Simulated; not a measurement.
# ReCo3N, PBE: a self-consistent calculation at fixed positions

Program: an electronic-structure code (development build), plane waves with its own PAW datasets. The cell is a known structure type with other elements put in, then strained and with its atoms displaced. It was generated, and needn't be a real material.

## Input

Lengths are in Å, energies in eV and positions fractional. Keys for the starting density, mixing and convergence are left out.

```yaml
crystal:
  lattice:
    - [3.611462, 0.062794, -0.044568]
    - [0.062794, 3.594251, 0.06418]
    - [-0.044568, 0.06418, 3.605381]
  atoms:
    - { symbol: Re, position: [0.995459, 0.987248, 0.003864] }
    - { symbol: Co, position: [0.005626, 0.488705, 0.479727] }
    - { symbol: Co, position: [0.513119, 0.985361, 0.50574] }
    - { symbol: Co, position: [0.485457, 0.47399, 0.991994] }
    - { symbol: "N", position: [0.514013, 0.514939, 0.504334] }
kpoints:
  mp_grid: { grid: [5, 5, 5], shift: [0.0, 0.0, 0.5] }
magnetization:
  spin_polarized: false
scf:
  occupations: { method: fermi_dirac }
  lower_state_search: "off"
hamiltonian:
  pseudopotentials: { kind: paw }
  xc: pbe
basis:
  ecutwfc: 420
```

## Result

- Free energy: -26627.6071 eV per cell, -5325.5214 eV per atom (its zero depends on the PAW datasets)
- Energy extrapolated to zero smearing: -26627.4605 eV per cell
- Valence electrons: 71
- k-points at the start of the run: 63
- Spin: not polarised

Electrons near each atom are the smooth valence density's integral over a sphere (radii in Å: Re 1.40, Co 1.39, N 1.02). The spheres may overlap, only waves up to 11 Å⁻¹ are summed, and the values aren't ionic charges.

| Atom | Electrons |
|---|---|
| Re 1 | 14.02 |
| Co 2 | 18.23 |
| Co 3 | 18.33 |
| Co 4 | 18.23 |
| N 5 | 5.61 |

Long-wave Fourier components of the smooth valence density, as its integral over the cell times exp(-iG·r), in electrons:

| h k l | d, Å | Re | Im |
|---|---|---|---|
| 1 0 0 | 3.609 | -7.53 | 0.00 |
| 0 0 1 | 3.603 | -7.53 | -0.70 |
| 0 1 0 | 3.591 | -7.50 | -0.81 |
| 1 1 0 | 2.592 | -2.31 | 2.61 |
| 0 1 1 | 2.591 | -1.82 | -0.84 |
| 1 0 -1 | 2.583 | -1.73 | 1.06 |
| 1 0 1 | 2.518 | -1.93 | -4.36 |
| 1 -1 0 | 2.502 | -1.84 | 2.07 |
| 0 1 -1 | 2.498 | -1.93 | -2.92 |
| 1 1 1 | 2.112 | 32.2 | 5.31 |
| 1 -1 -1 | 2.098 | 32.1 | -5.14 |
| 1 1 -1 | 2.096 | 32.2 | 2.59 |
| 1 -1 1 | 2.014 | 31.1 | -2.33 |
| 2 0 0 | 1.804 | 31.1 | -0.56 |

This state isn't known to be the ground state.
